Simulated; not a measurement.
# Cu2As2Zn, r2SCAN0: a self-consistent calculation at fixed positions

Program: an electronic-structure code (development build), plane waves with its own PAW datasets. The cell is a known structure type with other elements put in, at an estimated volume. It was generated, and needn't be a real material.

## Input

Lengths are in Å, energies in eV and positions fractional. Keys for the starting density, mixing and convergence are left out.

```yaml
crystal:
  lattice:
    - [4.080108, 0.0, 0.0]
    - [-2.040054, 3.533479, 0.0]
    - [0.0, 0.0, 6.54171]
  atoms:
    - { symbol: Cu, position: [0.3333, 0.6667, 0.36944], spin: 1.0 }
    - { symbol: Cu, position: [0.6667, 0.3333, 0.63056], spin: 1.0 }
    - { symbol: As, position: [0.3333, 0.6667, 0.76793] }
    - { symbol: As, position: [0.6667, 0.3333, 0.23207] }
    - { symbol: Zn, position: [0.0, 0.0, 0.0] }
kpoints:
  mp_grid: { grid: [3, 3, 2], shift: [0, 0, 0] }
magnetization:
  spin_polarized: true
scf:
  occupations: { method: fermi_dirac }
hamiltonian:
  pseudopotentials: { kind: paw }
  xc: r2scan0
basis:
  ecutwfc: 500
```

## Result

The hybrid ran on the mesh above. Its free energy and density were then corrected to a 5×5×3 mesh, by adding the change that an r2SCAN run showed between the two meshes.

- Free energy: -26308.9568 eV per cell, -5261.7914 eV per atom (its zero depends on the PAW datasets)
- Valence electrons: 80
- k-points at the start of the run: 8
- Spin: collinear
- Total spin moment of the cell: about -0.3 μB

Electrons near each atom are the smooth valence density's integral over a sphere (radii in Å: Cu 1.40, As 1.40, Zn 1.40). The spheres may overlap, only waves up to 11 Å⁻¹ are summed, and the values aren't ionic charges. The spin moments are the program's own, from other spheres that don't overlap.

| Atom | Electrons | Spin moment, μB |
|---|---|---|
| Cu 1 | 18.39 | -0.03 |
| Cu 2 | 18.39 | -0.03 |
| As 3 | 14.02 | -0.08 |
| As 4 | 14.02 | -0.08 |
| Zn 5 | 10.87 | 0.01 |

Long-wave Fourier components of the smooth valence density, as its integral over the cell times exp(-iG·r), in electrons:

| h k l | d, Å | Re | Im |
|---|---|---|---|
| 0 0 1 | 6.542 | -10.4 | 0.00 |
| 1 0 0 | 3.534 | -17.5 | 0.00 |
| 0 1 0 | 3.534 | -17.5 | 0.00 |
| 1 -1 0 | 3.534 | -17.6 | 0.00 |
| 0 0 2 | 3.271 | -13.9 | 0.00 |
| 1 0 1 | 3.109 | 16.3 | 0.00 |
| 1 0 -1 | 3.109 | 18.6 | 0.00 |
| 0 1 1 | 3.109 | 18.6 | 0.00 |
| 0 1 -1 | 3.109 | 16.3 | 0.00 |
| 1 -1 1 | 3.109 | 18.6 | 0.00 |
| 1 -1 -1 | 3.109 | 16.3 | 0.00 |
| 1 0 2 | 2.400 | 42.2 | 0.00 |
| 1 0 -2 | 2.400 | -9.24 | 0.00 |
| 0 1 2 | 2.400 | -9.24 | 0.00 |

This state isn't known to be the ground state.
